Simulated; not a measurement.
# Sn4Lu4Au4, PBE: a self-consistent calculation at fixed positions

Program: an electronic-structure code (development build), plane waves with its own PAW datasets. The cell is strained, with displaced atoms. It was generated, and needn't be a real material.

## Input

Lengths are in Å, energies in eV and positions fractional. Keys for the starting density, mixing and convergence are left out.

```yaml
crystal:
  lattice:
    - [-3.370257, 6.801734, 3.312642]
    - [3.257762, -3.407775, 6.526605]
    - [3.22357, 3.336735, -0.018424]
  atoms:
    - { symbol: Sn, position: [0.001528, 0.01737, 0.965991] }
    - { symbol: Sn, position: [0.981689, 0.507583, 0.539845] }
    - { symbol: Sn, position: [0.497757, 0.762626, 0.710767] }
    - { symbol: Sn, position: [0.525059, 0.260213, 0.231929] }
    - { symbol: Lu, position: [0.250676, 0.42545, 0.8834] }
    - { symbol: Lu, position: [0.314611, 0.864789, 0.308577] }
    - { symbol: Lu, position: [0.758272, 0.128933, 0.662636] }
    - { symbol: Lu, position: [0.727169, 0.603938, 0.06537] }
    - { symbol: Au, position: [0.113445, 0.159168, 0.46652] }
    - { symbol: Au, position: [0.111755, 0.679023, 0.928178] }
    - { symbol: Au, position: [0.64101, 0.963401, 0.155179] }
    - { symbol: Au, position: [0.648618, 0.427843, 0.669944] }
kpoints:
  mp_grid: { grid: [3, 3, 4], shift: [0.5, 0.5, 0.5] }
magnetization:
  spin_polarized: false
scf:
  occupations: { method: fermi_dirac }
  lower_state_search: "off"
hamiltonian:
  pseudopotentials: { kind: paw }
  xc: pbe
basis:
  ecutwfc: 420
```

## Result

- Free energy: -135628.4757 eV per cell, -11302.3730 eV per atom (its zero depends on the PAW datasets)
- Energy extrapolated to zero smearing: -135628.4255 eV per cell
- Valence electrons: 232
- k-points at the start of the run: 18
- Spin: not polarised

Electrons near each atom are the smooth valence density's integral over a sphere (radii in Å: Sn 1.40, Lu 1.40, Au 1.40). The spheres may overlap, only waves up to 11 Å⁻¹ are summed, and the values aren't ionic charges.

| Atom | Electrons |
|---|---|
| Sn 1 | 12.41 |
| Sn 2 | 12.45 |
| Sn 3 | 12.42 |
| Sn 4 | 12.40 |
| Lu 5 | 22.89 |
| Lu 6 | 22.96 |
| Lu 7 | 23.12 |
| Lu 8 | 23.05 |
| Au 9 | 18.02 |
| Au 10 | 18.09 |
| Au 11 | 18.23 |
| Au 12 | 18.23 |

Long-wave Fourier components of the smooth valence density, as the integral over the cell of the density times exp(-iG·r), in electrons:

| h k l | d, Å | Re | Im |
|---|---|---|---|
| 0 1 0 | 7.903 | -4.45 | 0.82 |
| 1 0 0 | 7.742 | -6.13 | 9.66 |
| 1 -1 0 | 6.141 | -16.1 | 9.26 |
| 1 1 0 | 5.072 | 10.4 | -5.35 |
| 1 0 1 | 4.470 | -11.2 | 17.3 |
| 0 0 1 | 4.414 | 14.7 | 12.6 |
| 1 -1 1 | 4.023 | -5.40 | 3.73 |
| 0 2 0 | 3.952 | 19.9 | -10.1 |
| 0 1 1 | 3.909 | -1.89 | -2.40 |
| 2 0 0 | 3.871 | -34.7 | -44.9 |
| 1 -2 0 | 3.825 | -27.4 | 60.8 |
| 0 1 -1 | 3.800 | -36.0 | 60.2 |
| 1 1 1 | 3.771 | -35.4 | 54.8 |
| 2 -1 0 | 3.769 | 22.3 | 7.02 |

This state isn't known to be the ground state.
